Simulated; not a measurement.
# O7Be4Te, PBE: a self-consistent calculation at fixed positions

Program: an electronic-structure code (development build), plane waves with its own PAW datasets. The cell is strained, with displaced atoms. It was generated, and needn't be a real material.

## Input

Lengths are in Å, energies in eV and positions fractional. Keys for the starting density, mixing and convergence are left out.

```yaml
crystal:
  lattice:
    - [0.141964, 3.915096, 3.994656]
    - [3.766149, 0.201648, 3.934971]
    - [3.849293, 3.938556, 0.118504]
  atoms:
    - { symbol: O, position: [0.715138, 0.779899, 0.763404] }
    - { symbol: O, position: [0.745526, 0.233838, 0.255767] }
    - { symbol: O, position: [0.707603, 0.265714, 0.741967] }
    - { symbol: O, position: [0.251797, 0.74167, 0.733684] }
    - { symbol: O, position: [0.246776, 0.755634, 0.252516] }
    - { symbol: O, position: [0.737459, 0.764521, 0.280064] }
    - { symbol: O, position: [0.266947, 0.255444, 0.743508] }
    - { symbol: Be, position: [0.640642, 0.625522, 0.614981] }
    - { symbol: Be, position: [0.1335, 0.635734, 0.605331] }
    - { symbol: Be, position: [0.61714, 0.66585, 0.101483] }
    - { symbol: Be, position: [0.631032, 0.133686, 0.628227] }
    - { symbol: Te, position: [0.031006, 0.98501, 0.989309] }
kpoints:
  mp_grid: { grid: [4, 4, 4], shift: [0.0, 0.0, 0.0] }
magnetization:
  spin_polarized: false
scf:
  occupations: { method: fermi_dirac }
  lower_state_search: "off"
hamiltonian:
  pseudopotentials: { kind: paw }
  xc: pbe
basis:
  ecutwfc: 420
```

## Result

- Free energy: -11329.0137 eV per cell, -944.0845 eV per atom (its zero depends on the PAW datasets)
- Energy extrapolated to zero smearing: -11329.0114 eV per cell
- Valence electrons: 66
- k-points at the start of the run: 36
- Spin: not polarised

Electrons near each atom are the smooth valence density's integral over a sphere (radii in Å: O 0.95, Be 1.31, Te 1.40). The spheres may overlap, only waves up to 11 Å⁻¹ are summed, and the values aren't ionic charges.

| Atom | Electrons |
|---|---|
| O 1 | 5.97 |
| O 2 | 5.82 |
| O 3 | 5.84 |
| O 4 | 5.87 |
| O 5 | 5.96 |
| O 6 | 5.84 |
| O 7 | 5.86 |
| Be 8 | 4.81 |
| Be 9 | 4.34 |
| Be 10 | 4.07 |
| Be 11 | 5.64 |
| Te 12 | 15.06 |

Long-wave Fourier components of the smooth valence density, as the integral over the cell of the density times exp(-iG·r), in electrons:

| h k l | d, Å | Re | Im |
|---|---|---|---|
| 1 1 1 | 4.590 | 9.02 | -7.33 |
| 0 0 1 | 4.409 | 8.39 | 7.49 |
| 1 0 0 | 4.363 | 6.39 | 4.30 |
| 0 1 0 | 4.277 | 11.6 | 7.62 |
| 1 1 0 | 3.902 | 15.7 | 1.23 |
| 1 0 1 | 3.818 | 15.6 | -4.22 |
| 0 1 1 | 3.732 | 15.7 | 0.10 |
| 2 1 1 | 2.793 | 4.40 | -0.69 |
| 1 1 2 | 2.751 | 4.06 | -4.55 |
| 1 2 1 | 2.715 | 4.33 | -0.19 |
| 1 0 -1 | 2.679 | 3.79 | -0.10 |
| 0 1 -1 | 2.669 | 4.03 | 0.81 |
| 1 -1 0 | 2.593 | 3.46 | -1.36 |
| 2 2 1 | 2.392 | 6.50 | 2.24 |

This state isn't known to be the ground state.
